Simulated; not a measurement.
# As6Sn, r2SCAN: a self-consistent calculation at fixed positions

Program: an electronic-structure code (development build), plane waves with its own PAW datasets. The cell is a crystal's, with a point defect. It was generated, and needn't be a real material.

## Input

Lengths are in Å, energies in eV and positions fractional. Keys for the starting density, mixing and convergence are left out.

```yaml
crystal:
  lattice:
    - [3.890813, 2.236045, 3.699276]
    - [-3.871236, 2.234109, 3.679842]
    - [0.008111, -4.421591, 3.66004]
  atoms:
    - { symbol: As, position: [0.773158, 0.263844, 0.826467] }
    - { symbol: As, position: [0.812621, 0.742745, 0.263733] }
    - { symbol: As, position: [0.262182, 0.812561, 0.81186] }
    - { symbol: As, position: [0.185755, 0.752064, 0.174337] }
    - { symbol: As, position: [0.792291, 0.172156, 0.207383] }
    - { symbol: As, position: [0.194911, 0.213855, 0.768426] }
    - { symbol: Sn, position: [0.24865, 0.25134, 0.294756] }
kpoints:
  mp_grid: { grid: [3, 3, 3], shift: [0.5, 0.5, 0.0] }
magnetization:
  spin_polarized: false
scf:
  occupations: { method: fermi_dirac }
  lower_state_search: "off"
hamiltonian:
  pseudopotentials: { kind: paw }
  xc: r2scan
basis:
  ecutwfc: 500
```

## Result

- Free energy: -35222.4575 eV per cell, -5031.7796 eV per atom (its zero depends on the PAW datasets)
- Energy extrapolated to zero smearing: -35222.3894 eV per cell
- Valence electrons: 104
- k-points at the start of the run: 14
- Spin: not polarised

Electrons near each atom are the smooth valence density's integral over a sphere (radii in Å: As 1.40, Sn 1.40). The spheres may overlap, only waves up to 11 Å⁻¹ are summed, and the values aren't ionic charges.

| Atom | Electrons |
|---|---|
| As 1 | 14.08 |
| As 2 | 14.10 |
| As 3 | 14.36 |
| As 4 | 14.59 |
| As 5 | 14.21 |
| As 6 | 14.17 |
| Sn 7 | 12.11 |

Long-wave Fourier components of the smooth valence density, as its integral over the cell times exp(-iG·r), in electrons:

| h k l | d, Å | Re | Im |
|---|---|---|---|
| 1 0 0 | 5.754 | 19.1 | -11.4 |
| 0 1 0 | 5.730 | 12.5 | -10.6 |
| 0 0 1 | 5.678 | 17.7 | -11.7 |
| 1 1 0 | 4.267 | 13.6 | -3.38 |
| 1 0 1 | 4.261 | 17.8 | -7.60 |
| 0 1 1 | 4.244 | 17.6 | 2.86 |
| 1 -1 0 | 3.881 | -9.74 | -3.08 |
| 1 0 -1 | 3.853 | -10.4 | 6.40 |
| 0 1 -1 | 3.852 | -10.9 | 0.69 |
| 1 1 1 | 3.680 | 42.0 | 7.73 |
| 1 -1 1 | 3.207 | -16.9 | -10.4 |
| 1 -1 -1 | 3.201 | -17.0 | 9.41 |
| 1 1 -1 | 3.194 | -3.97 | -9.85 |
| 2 0 0 | 2.877 | -56.5 | 2.65 |

This state isn't known to be the ground state.
